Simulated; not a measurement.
# TmAu2B2, PBE: a self-consistent calculation at fixed positions

Program: an electronic-structure code (development build), plane waves with its own PAW datasets. The cell is a known structure type with other elements put in, then strained and with its atoms displaced. It was generated, and needn't be a real material.

## Input

Lengths are in Å, energies in eV and positions fractional. Keys for the starting density, mixing and convergence are left out.

```yaml
crystal:
  lattice:
    - [0.011729, 4.100607, 0.100821]
    - [4.115454, 0.011729, -0.017574]
    - [2.084665, 1.935271, -4.799369]
  atoms:
    - { symbol: Tm, position: [0.98558, 0.001194, 0.024179] }
    - { symbol: Au, position: [0.740274, 0.227908, 0.526677] }
    - { symbol: Au, position: [0.278817, 0.736848, 0.466189] }
    - { symbol: B, position: [0.311263, 0.326956, 0.357604] }
    - { symbol: B, position: [0.639594, 0.667475, 0.674557] }
kpoints:
  mp_grid: { grid: [5, 5, 4], shift: [0.5, 0.5, 0.5] }
magnetization:
  spin_polarized: false
scf:
  occupations: { method: fermi_dirac }
  lower_state_search: "off"
hamiltonian:
  pseudopotentials: { kind: paw }
  xc: pbe
basis:
  ecutwfc: 420
```

## Result

- Free energy: -39519.9030 eV per cell, -7903.9806 eV per atom (its zero depends on the PAW datasets)
- Energy extrapolated to zero smearing: -39519.7051 eV per cell
- Valence electrons: 67
- k-points at the start of the run: 50
- Spin: not polarised

Electrons near each atom are the smooth valence density's integral over a sphere (radii in Å: Tm 1.40, Au 1.40, B 1.15). The spheres may overlap, only waves up to 11 Å⁻¹ are summed, and the values aren't ionic charges.

| Atom | Electrons |
|---|---|
| Tm 1 | 20.82 |
| Au 2 | 18.30 |
| Au 3 | 18.35 |
| B 4 | 2.96 |
| B 5 | 2.77 |

Long-wave Fourier components of the smooth valence density, as its integral over the cell times exp(-iG·r), in electrons:

| h k l | d, Å | Re | Im |
|---|---|---|---|
| 0 0 1 | 4.836 | -13.7 | -3.39 |
| 1 0 0 | 3.841 | 12.4 | 1.52 |
| 0 1 1 | 3.799 | 20.2 | -2.08 |
| 0 1 0 | 3.775 | 16.7 | -0.09 |
| 1 0 1 | 3.707 | 14.0 | -1.09 |
| 1 1 1 | 2.912 | -4.59 | -2.56 |
| 1 -1 0 | 2.895 | -4.24 | 5.76 |
| 1 0 -1 | 2.597 | 22.1 | 3.46 |
| 0 1 2 | 2.549 | 8.67 | -5.80 |
| 1 -1 -1 | 2.530 | 31.3 | -0.37 |
| 1 1 0 | 2.527 | 32.6 | 2.02 |
| 0 1 -1 | 2.527 | 11.6 | 1.91 |
| 1 0 2 | 2.475 | 20.2 | -3.13 |
| 1 1 2 | 2.463 | 31.0 | -1.24 |

This state isn't known to be the ground state.
